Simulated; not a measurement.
# Ba6In4O12, PBE: a self-consistent calculation at fixed positions

Program: an electronic-structure code (development build), plane waves with its own PAW datasets. The cell is disordered. It was generated, and needn't be a real material.

## Input

Lengths are in Å, energies in eV and positions fractional. Keys for the starting density, mixing and convergence are left out.

```yaml
crystal:
  lattice:
    - [5.828307, 2.546673, 0.689237]
    - [-1.216461, 9.074541, 0.004958]
    - [-0.693373, -0.191371, 7.190217]
  atoms:
    - { symbol: Ba, position: [0.615934, 0.489428, 0.116586] }
    - { symbol: Ba, position: [0.052738, 0.164041, 0.189301] }
    - { symbol: In, position: [0.1122, 0.681403, 0.660705] }
    - { symbol: In, position: [0.510358, 0.943778, 0.18833] }
    - { symbol: In, position: [0.129607, 0.845857, 0.020764] }
    - { symbol: In, position: [0.333813, 0.214232, 0.852443] }
    - { symbol: O, position: [0.46499, 0.456785, 0.783485] }
    - { symbol: O, position: [0.910054, 0.402312, 0.469845] }
    - { symbol: O, position: [0.711343, 0.163642, 0.392706] }
    - { symbol: O, position: [0.165879, 0.876679, 0.343824] }
    - { symbol: Ba, position: [0.336466, 0.368418, 0.468767] }
    - { symbol: Ba, position: [0.100811, 0.520657, 0.034723] }
    - { symbol: Ba, position: [0.806982, 0.212314, 0.744551] }
    - { symbol: Ba, position: [0.524177, 0.934448, 0.596303] }
    - { symbol: O, position: [0.786764, 0.723053, 0.800299] }
    - { symbol: O, position: [0.722177, 0.641567, 0.544223] }
    - { symbol: O, position: [0.965532, 0.58186, 0.4155] }
    - { symbol: O, position: [0.785457, 0.775284, 0.055835] }
    - { symbol: O, position: [0.879507, 0.914113, 0.803932] }
    - { symbol: O, position: [0.682042, 0.556373, 0.759254] }
    - { symbol: O, position: [0.161618, 0.147907, 0.541151] }
    - { symbol: O, position: [0.644743, 0.929149, 0.927416] }
kpoints:
  mp_grid: { grid: [3, 2, 3], shift: [0.5, 0.5, 0.0] }
magnetization:
  spin_polarized: false
scf:
  occupations: { method: methfessel_paxton, width: 0.0224 }
  lower_state_search: "off"
hamiltonian:
  pseudopotentials: { kind: paw }
  xc: pbe
basis:
  ecutwfc: 420
```

## Result

- Free energy: -64874.7882 eV per cell, -2948.8540 eV per atom (its zero depends on the PAW datasets)
- Energy extrapolated to zero smearing: -64874.7881 eV per cell
- Valence electrons: 184
- k-points at the start of the run: 9
- Spin: not polarised

Electrons near each atom are the smooth valence density's integral over a sphere (radii in Å: Ba 1.40, In 1.40, O 0.95). The spheres may overlap, only waves up to 11 Å⁻¹ are summed, and the values aren't ionic charges.

| Atom | Electrons |
|---|---|
| Ba 1 | 7.43 |
| Ba 2 | 7.51 |
| In 3 | 11.46 |
| In 4 | 11.61 |
| In 5 | 11.51 |
| In 6 | 11.56 |
| O 7 | 5.52 |
| O 8 | 5.38 |
| O 9 | 5.48 |
| O 10 | 5.41 |
| Ba 11 | 7.51 |
| Ba 12 | 7.55 |
| Ba 13 | 7.46 |
| Ba 14 | 7.48 |
| O 15 | 5.44 |
| O 16 | 5.37 |
| O 17 | 5.43 |
| O 18 | 5.52 |
| O 19 | 5.54 |
| O 20 | 5.36 |
| O 21 | 5.52 |
| O 22 | 5.56 |

Long-wave Fourier components of the smooth valence density, as its integral over the cell times exp(-iG·r), in electrons:

| h k l | d, Å | Re | Im |
|---|---|---|---|
| 0 1 0 | 8.805 | 3.66 | 10.9 |
| 0 0 1 | 7.225 | 4.67 | 16.7 |
| 1 0 0 | 6.153 | 7.43 | 4.04 |
| 1 1 0 | 5.851 | -19.5 | 6.85 |
| 0 1 -1 | 5.630 | 14.7 | 22.5 |
| 0 1 1 | 5.542 | 8.49 | 2.27 |
| 1 0 1 | 4.715 | -12.0 | -2.66 |
| 1 0 -1 | 4.654 | 1.54 | 1.78 |
| 1 1 1 | 4.551 | -14.9 | 5.57 |
| 1 1 -1 | 4.543 | 17.7 | 10.3 |
| 1 -1 0 | 4.499 | 3.69 | -16.4 |
| 0 2 0 | 4.403 | -0.69 | 4.06 |
| 1 2 0 | 4.160 | -14.8 | -7.22 |
| 1 -1 1 | 3.850 | 18.9 | 17.5 |

This state isn't known to be the ground state.
